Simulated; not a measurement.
# Be4Sn8, a composed functional: a self-consistent calculation at fixed positions

Program: an electronic-structure code (development build), plane waves with its own PAW datasets. The cell is a known structure type with other elements put in, then strained and with its atoms displaced. It was generated, and needn't be a real material.

## Input

Lengths are in Å, energies in eV and positions fractional. Keys for the starting density, mixing and convergence are left out.

```yaml
crystal:
  lattice:
    - [-0.063897, 5.384105, -0.000628]
    - [0.080411, -2.693122, 9.583297]
    - [4.569749, 2.636519, 0.024423]
  atoms:
    - { symbol: Be, position: [0.117763, 0.216216, 0.99482] }
    - { symbol: Be, position: [0.858649, 0.769389, 0.004136] }
    - { symbol: Be, position: [0.110157, 0.237077, 0.515358] }
    - { symbol: Be, position: [0.407892, 0.721424, 0.50362] }
    - { symbol: Sn, position: [0.35689, 0.824609, 0.040707] }
    - { symbol: Sn, position: [0.636167, 0.184156, 0.952748] }
    - { symbol: Sn, position: [0.857491, 0.662341, 0.488536] }
    - { symbol: Sn, position: [0.677461, 0.329586, 0.542771] }
    - { symbol: Sn, position: [0.791802, 0.984888, 0.327403] }
    - { symbol: Sn, position: [0.136027, 0.999942, 0.736843] }
    - { symbol: Sn, position: [0.481583, 0.485592, 0.154114] }
    - { symbol: Sn, position: [0.063289, 0.501663, 0.855384] }
kpoints:
  mp_grid: { grid: [4, 2, 4], shift: [0.5, 0.0, 0.5] }
magnetization:
  spin_polarized: false
scf:
  occupations: { method: fermi_dirac }
  lower_state_search: "off"
hamiltonian:
  pseudopotentials: { kind: paw }
  xc:
    exchange: { pbe: { weight: 1.0, kappa: 0.635, mu: 0.2121 } }
    correlation: pbesol
basis:
  ecutwfc: 420
```

## Result

- Free energy: -48551.0047 eV per cell, -4045.9171 eV per atom (its zero depends on the PAW datasets)
- Energy extrapolated to zero smearing: -48550.9137 eV per cell
- Valence electrons: 120
- k-points at the start of the run: 16
- Spin: not polarised

Electrons near each atom are the smooth valence density's integral over a sphere (radii in Å: Be 1.31, Sn 1.40). The spheres may overlap, only waves up to 11 Å⁻¹ are summed, and the values aren't ionic charges.

| Atom | Electrons |
|---|---|
| Be 1 | 1.75 |
| Be 2 | 1.76 |
| Be 3 | 1.66 |
| Be 4 | 1.65 |
| Sn 5 | 12.28 |
| Sn 6 | 12.40 |
| Sn 7 | 12.30 |
| Sn 8 | 12.34 |
| Sn 9 | 12.32 |
| Sn 10 | 12.38 |
| Sn 11 | 12.30 |
| Sn 12 | 12.30 |

Long-wave Fourier components of the smooth valence density, as its integral over the cell times exp(-iG·r), in electrons:

| h k l | d, Å | Re | Im |
|---|---|---|---|
| 0 1 0 | 9.583 | -1.53 | -0.44 |
| 0 2 0 | 4.791 | 14.1 | 3.19 |
| 0 0 1 | 4.601 | 6.43 | 3.51 |
| 1 -1 0 | 4.566 | -9.44 | -11.6 |
| 1 0 0 | 4.555 | -1.15 | 13.3 |
| 1 0 1 | 4.477 | -2.32 | -4.84 |
| 1 -1 1 | 4.466 | -1.50 | -0.73 |
| 0 1 1 | 4.164 | 9.50 | -0.41 |
| 0 1 -1 | 4.131 | -6.90 | -1.71 |
| 1 -2 0 | 3.793 | 6.00 | -0.12 |
| 1 1 0 | 3.774 | 15.8 | 7.25 |
| 1 1 1 | 3.741 | 15.3 | -6.49 |
| 1 -2 1 | 3.723 | 16.9 | 13.8 |
| 0 2 1 | 3.336 | 7.54 | 1.01 |

This state isn't known to be the ground state.
